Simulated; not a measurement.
# Zn2Sb2Ba, a composed functional: a self-consistent calculation at fixed positions

Program: an electronic-structure code (development build), plane waves with its own PAW datasets. The cell is a known structure type with other elements put in, at an estimated volume. It was generated, and needn't be a real material.

## Input

Lengths are in Å, energies in eV and positions fractional. Keys for the starting density, mixing and convergence are left out.

```yaml
crystal:
  lattice:
    - [2.353609, 4.076569, 0.0]
    - [-2.353609, 4.076569, 0.0]
    - [0.0, 0.0, 7.993388]
  atoms:
    - { symbol: Zn, position: [0.3333, 0.3334, 0.6247] }
    - { symbol: Zn, position: [0.6667, 0.6666, 0.3753] }
    - { symbol: Sb, position: [0.3333, 0.3334, 0.268] }
    - { symbol: Sb, position: [0.6667, 0.6666, 0.732] }
    - { symbol: Ba, position: [0.0, 0.0, 0.0] }
kpoints:
  mp_grid: { grid: [5, 5, 3], shift: [0.0, 0.0, 0.0] }
magnetization:
  spin_polarized: false
scf:
  occupations: { method: fermi_dirac, width: 0.0635 }
  lower_state_search: "off"
hamiltonian:
  pseudopotentials: { kind: paw }
  xc: { exchange: { pbe: 0.65, b88: 0.35 }, correlation: lda }
basis:
  ecutwfc: 420
```

## Result

- Free energy: -25835.6200 eV per cell, -5167.1240 eV per atom (its zero depends on the PAW datasets)
- Energy extrapolated to zero smearing: -25835.6183 eV per cell
- Valence electrons: 64
- k-points at the start of the run: 24
- Spin: not polarised

Electrons near each atom are the smooth valence density's integral over a sphere (radii in Å: Zn 1.40, Sb 1.40, Ba 1.40). The spheres may overlap, only waves up to 11 Å⁻¹ are summed, and the values aren't ionic charges.

| Atom | Electrons |
|---|---|
| Zn 1 | 11.03 |
| Zn 2 | 11.03 |
| Sb 3 | 13.21 |
| Sb 4 | 13.21 |
| Ba 5 | 7.38 |

Long-wave Fourier components of the smooth valence density, as the integral over the cell of the density times exp(-iG·r), in electrons:

| h k l | d, Å | Re | Im |
|---|---|---|---|
| 0 0 1 | 7.993 | -10.8 | 0.00 |
| 0 1 0 | 4.077 | -15.5 | 0.00 |
| 1 0 0 | 4.077 | -15.5 | 0.00 |
| 1 1 0 | 4.077 | -15.5 | 0.00 |
| 0 0 2 | 3.997 | -16.1 | 0.00 |
| 0 1 1 | 3.632 | 5.86 | 0.00 |
| 0 1 -1 | 3.632 | 18.8 | 0.00 |
| 1 0 1 | 3.632 | 5.85 | 0.00 |
| 1 0 -1 | 3.632 | 18.8 | 0.00 |
| 1 1 1 | 3.632 | 18.8 | 0.00 |
| 1 1 -1 | 3.632 | 5.85 | 0.00 |
| 0 1 2 | 2.854 | 0.51 | 0.00 |
| 0 1 -2 | 2.854 | 22.4 | 0.00 |
| 1 0 2 | 2.854 | 0.50 | 0.00 |

This state isn't known to be the ground state.
